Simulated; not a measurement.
# Se4Fe2, a composed functional: a self-consistent calculation at fixed positions

Program: an electronic-structure code (development build), plane waves with its own PAW datasets. The cell is a known structure type with other elements put in, at an estimated volume. It was generated, and needn't be a real material.

## Input

Lengths are in Å, energies in eV and positions fractional. Keys for the starting density, mixing and convergence are left out.

```yaml
crystal:
  lattice:
    - [3.827987, 0.0, 0.0]
    - [0.0, 3.827987, 0.0]
    - [0.0, 0.0, 7.821393]
  atoms:
    - { symbol: Se, position: [0.0, 0.0, 0.0] }
    - { symbol: Se, position: [0.5, 0.5, 0.0] }
    - { symbol: Se, position: [0.5, 0.0, 0.63] }
    - { symbol: Se, position: [0.0, 0.5, 0.37] }
    - { symbol: Fe, position: [0.5, 0.0, 0.27] }
    - { symbol: Fe, position: [0.0, 0.5, 0.73] }
kpoints:
  mp_grid: { grid: [3, 3, 2], shift: [0, 0, 0] }
magnetization:
  spin_polarized: false
scf:
  occupations: { method: fermi_dirac }
hamiltonian:
  pseudopotentials: { kind: paw }
  xc: { exchange: pbe, correlation: pbe, exx: { coeff: 0.142 } }
basis:
  ecutwfc: 420
```

## Result

The hybrid ran on the mesh above. Its free energy and density were then corrected to a 5×5×3 mesh, by adding the change that a PBE run showed between the two meshes.

- Free energy: -30832.9533 eV per cell, -5138.8255 eV per atom (its zero depends on the PAW datasets)
- Valence electrons: 96
- k-points at the start of the run: 6
- Spin: not polarised

Electrons near each atom are the smooth valence density's integral over a sphere (radii in Å: Se 1.40, Fe 1.40). The spheres may overlap, only waves up to 11 Å⁻¹ are summed, and the values aren't ionic charges.

| Atom | Electrons |
|---|---|
| Se 1 | 14.92 |
| Se 2 | 14.92 |
| Se 3 | 14.77 |
| Se 4 | 14.77 |
| Fe 5 | 15.07 |
| Fe 6 | 15.07 |

Long-wave Fourier components of the smooth valence density, as the integral over the cell of the density times exp(-iG·r), in electrons:

| h k l | d, Å | Re | Im |
|---|---|---|---|
| 0 0 1 | 7.821 | 5.54 | 0.00 |
| 0 0 2 | 3.911 | -1.61 | 0.00 |
| 0 1 1 | 3.438 | 0.00 | -7.10 |
| 0 1 -1 | 3.438 | 0.00 | 7.10 |
| 1 0 1 | 3.438 | 0.00 | 7.10 |
| 1 0 -1 | 3.438 | 0.00 | -7.10 |
| 0 1 2 | 2.736 | 0.00 | -14.9 |
| 0 1 -2 | 2.736 | 0.00 | 14.9 |
| 1 0 2 | 2.736 | 0.00 | 14.9 |
| 1 0 -2 | 2.736 | 0.00 | -14.9 |
| 1 1 0 | 2.707 | -21.3 | 0.00 |
| 1 -1 0 | 2.707 | -21.3 | 0.00 |
| 0 0 3 | 2.607 | 42.4 | 0.00 |
| 1 1 1 | 2.558 | 35.2 | 0.00 |

This state isn't known to be the ground state. Spin polarisation was switched off, and a magnetic state may lie much lower.
